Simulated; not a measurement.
# Ti2Pr2Ge2, a composed functional: a self-consistent calculation at fixed positions

Program: an electronic-structure code (development build), plane waves with its own PAW datasets. The cell is strained, with displaced atoms. It was generated, and needn't be a real material.

## Input

Lengths are in Å, energies in eV and positions fractional. Keys for the starting density, mixing and convergence are left out.

```yaml
crystal:
  lattice:
    - [4.180638, -0.008723, -0.024154]
    - [-0.008723, 4.176243, -0.089122]
    - [-0.046185, -0.170408, 8.056326]
  atoms:
    - { symbol: Ti, position: [0.770408, 0.298295, 0.979289] }
    - { symbol: Ti, position: [0.260969, 0.700119, 0.002788] }
    - { symbol: Pr, position: [0.196437, 0.195371, 0.626426] }
    - { symbol: Pr, position: [0.71866, 0.718031, 0.364958] }
    - { symbol: Ge, position: [0.26675, 0.213639, 0.219691] }
    - { symbol: Ge, position: [0.793165, 0.709152, 0.767462] }
kpoints:
  mp_grid: { grid: [4, 4, 3], shift: [0.5, 0.0, 0.0] }
magnetization:
  spin_polarized: false
scf:
  occupations: { method: cold, width: 0.0373 }
  lower_state_search: "off"
hamiltonian:
  pseudopotentials: { kind: paw }
  xc: { exchange: { rpw86: 0.83, rpbe: 0.17 }, correlation: lyp }
basis:
  ecutwfc: 420
```

## Result

- Free energy: -27639.6261 eV per cell, -4606.6044 eV per atom (its zero depends on the PAW datasets)
- Energy extrapolated to zero smearing: -27639.6247 eV per cell
- Valence electrons: 78
- k-points at the start of the run: 24
- Spin: not polarised

Electrons near each atom are the smooth valence density's integral over a sphere (radii in Å: Ti 1.40, Pr 1.40, Ge 1.40). The spheres may overlap, only waves up to 11 Å⁻¹ are summed, and the values aren't ionic charges.

| Atom | Electrons |
|---|---|
| Ti 1 | 10.88 |
| Ti 2 | 10.87 |
| Pr 3 | 10.43 |
| Pr 4 | 10.44 |
| Ge 5 | 13.11 |
| Ge 6 | 13.21 |

Long-wave Fourier components of the smooth valence density, as its integral over the cell times exp(-iG·r), in electrons:

| h k l | d, Å | Re | Im |
|---|---|---|---|
| 0 0 1 | 8.050 | 10.6 | 0.98 |
| 1 0 0 | 4.180 | 3.53 | -0.09 |
| 0 1 0 | 4.173 | -4.80 | 0.19 |
| 0 0 2 | 4.025 | -5.14 | 0.17 |
| 0 1 -1 | 3.771 | 3.59 | 1.90 |
| 1 0 -1 | 3.728 | 12.0 | -7.97 |
| 1 0 1 | 3.692 | -12.2 | 6.08 |
| 0 1 1 | 3.642 | -15.2 | -3.34 |
| 0 1 -2 | 2.961 | 9.97 | 4.04 |
| 1 -1 0 | 2.960 | 14.7 | -6.72 |
| 1 1 0 | 2.947 | -15.0 | -7.82 |
| 1 0 -2 | 2.917 | 16.7 | 0.66 |
| 1 0 2 | 2.883 | -18.6 | -2.65 |
| 0 1 2 | 2.838 | -16.9 | -5.27 |

This state isn't known to be the ground state.
